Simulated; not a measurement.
# O7Mg2P2, r2SCAN: a self-consistent calculation at fixed positions

Program: an electronic-structure code (development build), plane waves with its own PAW datasets. The cell matches entry 1530318 of the Crystallography Open Database, at 1.035 times its volume per atom.

## Input

Lengths are in Å, energies in eV and positions fractional. Keys for the starting density, mixing and convergence are left out.

```yaml
crystal:
  lattice:
    - [3.282098, 4.18733, 0.0]
    - [3.282098, -4.18733, 0.0]
    - [1.109723, 0.0, -4.424521]
  atoms:
    - { symbol: O, position: [0.0, 0.0, 0.0] }
    - { symbol: O, position: [0.388, 0.078, 0.29] }
    - { symbol: O, position: [0.922, 0.612, 0.71] }
    - { symbol: O, position: [0.612, 0.922, 0.71] }
    - { symbol: O, position: [0.078, 0.388, 0.29] }
    - { symbol: Mg, position: [0.306, 0.694, 0.5] }
    - { symbol: Mg, position: [0.694, 0.306, 0.5] }
    - { symbol: P, position: [0.217, 0.217, 0.105] }
    - { symbol: P, position: [0.783, 0.783, 0.895] }
    - { symbol: O, position: [0.405, 0.405, 0.778] }
    - { symbol: O, position: [0.595, 0.595, 0.222] }
kpoints:
  mp_grid: { grid: [4, 4, 4], shift: [0.0, 0.0, 0.0] }
magnetization:
  spin_polarized: false
scf:
  occupations: { method: fermi_dirac, width: 0.0499 }
  lower_state_search: "off"
hamiltonian:
  pseudopotentials: { kind: paw }
  xc: r2scan
basis:
  ecutwfc: 500
```

## Result

- Free energy: -9361.9628 eV per cell, -851.0875 eV per atom (its zero depends on the PAW datasets)
- Energy extrapolated to zero smearing: -9361.9628 eV per cell
- Valence electrons: 72
- k-points at the start of the run: 24
- Spin: not polarised

Electrons near each atom are the smooth valence density's integral over a sphere (radii in Å: O 0.95, Mg 1.40, P 1.39). The spheres may overlap, only waves up to 11 Å⁻¹ are summed, and the values aren't ionic charges.

| Atom | Electrons |
|---|---|
| O 1 | 6.03 |
| O 2 | 5.92 |
| O 3 | 5.92 |
| O 4 | 5.92 |
| O 5 | 5.92 |
| Mg 6 | 9.49 |
| Mg 7 | 9.49 |
| P 8 | 8.39 |
| P 9 | 8.39 |
| O 10 | 5.84 |
| O 11 | 5.84 |

Long-wave Fourier components of the smooth valence density, as its integral over the cell times exp(-iG·r), in electrons:

| h k l | d, Å | Re | Im |
|---|---|---|---|
| 0 1 0 | 5.069 | -7.01 | 0.00 |
| 1 0 0 | 5.069 | -7.01 | 0.00 |
| 0 0 1 | 4.425 | -10.2 | 0.00 |
| 1 -1 0 | 4.187 | 0.94 | 0.00 |
| 0 1 1 | 3.708 | 1.28 | 0.00 |
| 1 0 1 | 3.708 | 1.28 | 0.00 |
| 1 1 0 | 3.183 | 1.06 | 0.00 |
| 0 1 -1 | 3.053 | 14.9 | 0.00 |
| 1 0 -1 | 3.053 | 14.9 | 0.00 |
| 1 -1 1 | 3.041 | 20.9 | 0.00 |
| 1 -1 -1 | 3.041 | 20.9 | 0.00 |
| 1 1 1 | 2.946 | -19.4 | 0.00 |
| 1 -2 0 | 2.557 | 7.53 | 0.00 |
| 2 -1 0 | 2.557 | 7.53 | 0.00 |

This state isn't known to be the ground state.
